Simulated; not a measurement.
# LiCs2F6Si, HSE06: a self-consistent calculation at fixed positions

Program: an electronic-structure code (development build), plane waves with its own PAW datasets. The cell is a known structure type with other elements put in, then strained and with its atoms displaced. It was generated, and needn't be a real material.

## Input

Lengths are in Å, energies in eV and positions fractional. Keys for the starting density, mixing and convergence are left out.

```yaml
crystal:
  lattice:
    - [2.928368, 5.419627, -0.202078]
    - [-3.174052, 5.561472, -0.191593]
    - [-0.008534, -0.184986, 5.025358]
  atoms:
    - { symbol: Li, position: [0.028726, 0.00896, 0.493858] }
    - { symbol: Cs, position: [0.345987, 0.322138, 0.273508] }
    - { symbol: Cs, position: [0.679312, 0.663077, 0.725126] }
    - { symbol: F, position: [0.141472, 0.16581, 0.742063] }
    - { symbol: F, position: [0.731915, 0.115654, 0.745167] }
    - { symbol: F, position: [0.144725, 0.728706, 0.760692] }
    - { symbol: F, position: [0.246007, 0.876003, 0.220169] }
    - { symbol: F, position: [0.861358, 0.851273, 0.235584] }
    - { symbol: F, position: [0.86844, 0.271464, 0.21936] }
    - { symbol: Si, position: [0.966803, 0.023484, 0.983776] }
kpoints:
  mp_grid: { grid: [2, 2, 2], shift: [0, 0, 0] }
magnetization:
  spin_polarized: false
scf:
  occupations: { method: fermi_dirac }
hamiltonian:
  pseudopotentials: { kind: paw }
  xc: hse06
basis:
  ecutwfc: 420
```

## Result

The hybrid ran on the mesh above. Its free energy and density were then corrected to a 4×4×4 mesh, by adding the change that a PBE run showed between the two meshes.

- Free energy: -17050.1912 eV per cell, -1705.0191 eV per atom (its zero depends on the PAW datasets)
- Valence electrons: 67
- k-points at the start of the run: 8
- Spin: not polarised

Electrons near each atom are the smooth valence density's integral over a sphere (radii in Å: Li 1.40, Cs 1.40, F 0.96, Si 1.40). The spheres may overlap, only waves up to 11 Å⁻¹ are summed, and the values aren't ionic charges.

| Atom | Electrons |
|---|---|
| Li 1 | 4.02 |
| Cs 2 | 6.71 |
| Cs 3 | 6.71 |
| F 4 | 6.73 |
| F 5 | 6.82 |
| F 6 | 6.75 |
| F 7 | 6.79 |
| F 8 | 6.72 |
| F 9 | 6.79 |
| Si 10 | 5.00 |

Long-wave Fourier components of the smooth valence density, as its integral over the cell times exp(-iG·r), in electrons:

| h k l | d, Å | Re | Im |
|---|---|---|---|
| 1 1 0 | 5.475 | 11.8 | 0.47 |
| 0 1 0 | 5.434 | 14.0 | -0.82 |
| 1 0 0 | 5.227 | 14.9 | -0.07 |
| 0 0 1 | 5.015 | 1.08 | 0.38 |
| 1 1 -1 | 3.840 | 0.80 | 1.13 |
| 0 1 -1 | 3.744 | 1.63 | 1.34 |
| 1 0 -1 | 3.693 | 1.94 | 0.97 |
| 0 1 1 | 3.630 | -0.23 | 0.22 |
| 1 1 1 | 3.571 | 2.27 | -1.39 |
| 1 0 1 | 3.549 | 0.70 | -0.11 |
| 1 2 0 | 3.197 | 0.52 | 2.48 |
| 2 1 0 | 3.071 | 0.97 | -2.90 |
| 1 -1 0 | 3.049 | 2.67 | -0.19 |
| 1 2 -1 | 2.773 | 1.59 | 0.58 |

This state isn't known to be the ground state.
